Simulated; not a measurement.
# Co4B4, r2SCAN: a self-consistent calculation at fixed positions

Program: an electronic-structure code (development build), plane waves with its own PAW datasets. The cell is strained, with displaced atoms. It was generated, and needn't be a real material.

## Input

Lengths are in Å, energies in eV and positions fractional. Keys for the starting density, mixing and convergence are left out.

```yaml
crystal:
  lattice:
    - [3.952676, 0.003986, -0.000215]
    - [0.005293, 5.252966, 0.001474]
    - [-0.000165, 0.000854, 3.038891]
  atoms:
    - { symbol: Co, position: [0.187074, 0.219947, 0.270707] }
    - { symbol: Co, position: [0.842208, 0.790092, 0.766117] }
    - { symbol: Co, position: [0.592782, 0.331111, 0.806429] }
    - { symbol: Co, position: [0.423339, 0.70879, 0.189828] }
    - { symbol: B, position: [0.646443, 0.035252, 0.25435] }
    - { symbol: B, position: [0.348394, 0.971496, 0.83324] }
    - { symbol: B, position: [0.109227, 0.474371, 0.733707] }
    - { symbol: B, position: [0.844174, 0.53398, 0.294] }
kpoints:
  mp_grid: { grid: [5, 4, 6], shift: [0.0, 0.5, 0.0] }
magnetization:
  spin_polarized: false
scf:
  occupations: { method: fermi_dirac, width: 0.0262 }
  lower_state_search: "off"
hamiltonian:
  pseudopotentials: { kind: paw }
  xc: r2scan
basis:
  ecutwfc: 500
```

## Result

- Free energy: -21151.2207 eV per cell, -2643.9026 eV per atom (its zero depends on the PAW datasets)
- Energy extrapolated to zero smearing: -21151.2156 eV per cell
- Valence electrons: 80
- k-points at the start of the run: 60
- Spin: not polarised

Electrons near each atom are the smooth valence density's integral over a sphere (radii in Å: Co 1.39, B 1.15). The spheres may overlap, only waves up to 11 Å⁻¹ are summed, and the values aren't ionic charges.

| Atom | Electrons |
|---|---|
| Co 1 | 17.75 |
| Co 2 | 17.92 |
| Co 3 | 17.78 |
| Co 4 | 18.03 |
| B 5 | 3.27 |
| B 6 | 3.50 |
| B 7 | 3.43 |
| B 8 | 3.47 |

Long-wave Fourier components of the smooth valence density, as the integral over the cell of the density times exp(-iG·r), in electrons:

| h k l | d, Å | Re | Im |
|---|---|---|---|
| 0 1 0 | 5.253 | -4.72 | 1.25 |
| 1 0 0 | 3.953 | -10.9 | 0.36 |
| 1 1 0 | 3.162 | -2.97 | -1.49 |
| 1 -1 0 | 3.155 | 17.5 | -2.17 |
| 0 0 1 | 3.039 | 8.98 | 0.01 |
| 0 1 1 | 2.631 | -4.72 | 1.30 |
| 0 1 -1 | 2.630 | 0.49 | 5.44 |
| 0 2 0 | 2.627 | -33.6 | 5.38 |
| 1 0 -1 | 2.409 | 19.8 | -0.70 |
| 1 0 1 | 2.409 | -34.5 | 4.53 |
| 1 1 1 | 2.191 | -18.2 | 3.76 |
| 1 1 -1 | 2.191 | 30.8 | -3.65 |
| 1 2 0 | 2.190 | -9.97 | 0.98 |
| 1 -1 -1 | 2.189 | -25.7 | -1.58 |

This state isn't known to be the ground state. Spin polarisation was switched off, and a magnetic state may lie much lower.
